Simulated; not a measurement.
# Hg2Sr2Sn2, PBE: a self-consistent calculation at fixed positions

Program: an electronic-structure code (development build), plane waves with its own PAW datasets. The cell is a known structure type with other elements put in, then strained and with its atoms displaced. It was generated, and needn't be a real material.

## Input

Lengths are in Å, energies in eV and positions fractional. Keys for the starting density, mixing and convergence are left out.

```yaml
crystal:
  lattice:
    - [4.866766, 0.043387, 0.022132]
    - [-2.395809, 4.138406, -0.079709]
    - [0.044251, -0.158474, 9.581825]
  atoms:
    - { symbol: Hg, position: [0.326629, 0.671069, 0.248357] }
    - { symbol: Hg, position: [0.657993, 0.323746, 0.746216] }
    - { symbol: Sr, position: [0.988184, 0.987803, 0.005801] }
    - { symbol: Sr, position: [0.99723, 0.995724, 0.501992] }
    - { symbol: Sn, position: [0.344153, 0.681754, 0.741166] }
    - { symbol: Sn, position: [0.658724, 0.324719, 0.255886] }
kpoints:
  mp_grid: { grid: [4, 4, 2], shift: [0.0, 0.0, 0.5] }
magnetization:
  spin_polarized: false
scf:
  occupations: { method: fermi_dirac }
  lower_state_search: "off"
hamiltonian:
  pseudopotentials: { kind: paw }
  xc: pbe
basis:
  ecutwfc: 420
```

## Result

- Free energy: -46766.6087 eV per cell, -7794.4348 eV per atom (its zero depends on the PAW datasets)
- Energy extrapolated to zero smearing: -46766.5746 eV per cell
- Valence electrons: 88
- k-points at the start of the run: 16
- Spin: not polarised

Electrons near each atom are the smooth valence density's integral over a sphere (radii in Å: Hg 1.40, Sr 1.40, Sn 1.40). The spheres may overlap, only waves up to 11 Å⁻¹ are summed, and the values aren't ionic charges.

| Atom | Electrons |
|---|---|
| Hg 1 | 18.67 |
| Hg 2 | 18.67 |
| Sr 3 | 7.95 |
| Sr 4 | 7.97 |
| Sn 5 | 12.32 |
| Sn 6 | 12.32 |

Long-wave Fourier components of the smooth valence density, as the integral over the cell of the density times exp(-iG·r), in electrons:

| h k l | d, Å | Re | Im |
|---|---|---|---|
| 0 0 1 | 9.578 | -1.49 | -0.23 |
| 0 0 2 | 4.789 | -40.9 | -2.22 |
| 1 0 0 | 4.234 | -14.6 | -0.07 |
| 1 -1 0 | 4.167 | -14.6 | -0.72 |
| 0 1 0 | 4.158 | -10.8 | 0.60 |
| 1 0 -1 | 3.884 | 9.73 | 1.57 |
| 0 1 -1 | 3.861 | -8.11 | -0.08 |
| 1 0 1 | 3.860 | -8.51 | -1.47 |
| 1 -1 1 | 3.856 | 8.73 | 0.80 |
| 1 -1 -1 | 3.787 | -7.59 | -0.15 |
| 0 1 1 | 3.769 | 8.95 | 1.21 |
| 0 0 3 | 3.192 | 2.83 | -0.27 |
| 0 1 -2 | 3.192 | 28.2 | 0.54 |
| 1 0 -2 | 3.185 | 33.4 | 0.82 |

This state isn't known to be the ground state.
